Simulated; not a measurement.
# Be2Co2, a composed functional: a self-consistent calculation at fixed positions

Program: an electronic-structure code (development build), plane waves with its own PAW datasets. The cell is strained, with displaced atoms. It was generated, and needn't be a real material.

## Input

Lengths are in Å, energies in eV and positions fractional. Keys for the starting density, mixing and convergence are left out.

```yaml
crystal:
  lattice:
    - [5.479381, -0.068545, 0.136803]
    - [-0.034273, 2.590782, -0.026013]
    - [0.068401, -0.026013, 2.719533]
  atoms:
    - { symbol: Be, position: [0.985759, 0.010839, 0.047902] }
    - { symbol: Be, position: [0.518937, 0.032744, 0.907404] }
    - { symbol: Co, position: [0.261884, 0.515762, 0.482149] }
    - { symbol: Co, position: [0.765345, 0.487657, 0.490229] }
kpoints:
  mp_grid: { grid: [2, 4, 4], shift: [0, 0, 0] }
magnetization:
  spin_polarized: false
scf:
  occupations: { method: fermi_dirac }
hamiltonian:
  pseudopotentials: { kind: paw }
  xc:
    exchange: pbe
    correlation: pbe
    exx: [{ coeff: 0.168, omega: 0.881 }, { coeff: 0.087 }]
basis:
  ecutwfc: 420
```

## Result

The hybrid ran on the mesh above. Its free energy and density were then corrected to a 4×7×7 mesh, by adding the change that a PBE run showed between the two meshes.

- Free energy: -10435.3345 eV per cell, -2608.8336 eV per atom (its zero depends on the PAW datasets)
- Valence electrons: 38
- k-points at the start of the run: 20
- Spin: not polarised

Electrons near each atom are the smooth valence density's integral over a sphere (radii in Å: Be 1.31, Co 1.39). The spheres may overlap, only waves up to 11 Å⁻¹ are summed, and the values aren't ionic charges.

| Atom | Electrons |
|---|---|
| Be 1 | 2.43 |
| Be 2 | 2.37 |
| Co 3 | 16.85 |
| Co 4 | 17.14 |

Long-wave Fourier components of the smooth valence density, as its integral over the cell times exp(-iG·r), in electrons:

| h k l | d, Å | Re | Im |
|---|---|---|---|
| 1 0 0 | 5.473 | 0.34 | 0.29 |
| 2 0 0 | 2.736 | -22.8 | 4.09 |
| 0 0 1 | 2.717 | -23.0 | -1.96 |
| 0 1 0 | 2.590 | -22.4 | 0.12 |
| 1 0 1 | 2.483 | -0.78 | -0.27 |
| 1 0 -1 | 2.386 | 0.36 | 0.26 |
| 1 -1 0 | 2.364 | -2.17 | 0.19 |
| 1 1 0 | 2.319 | 1.68 | -0.07 |
| 2 0 1 | 1.978 | 18.9 | -1.58 |
| 2 -1 0 | 1.905 | 17.9 | -2.88 |
| 0 1 -1 | 1.892 | 17.9 | -1.76 |
| 2 0 -1 | 1.882 | 17.4 | -4.59 |
| 2 1 0 | 1.858 | 17.5 | -3.21 |
| 0 1 1 | 1.857 | 17.7 | 1.35 |

This state isn't known to be the ground state.
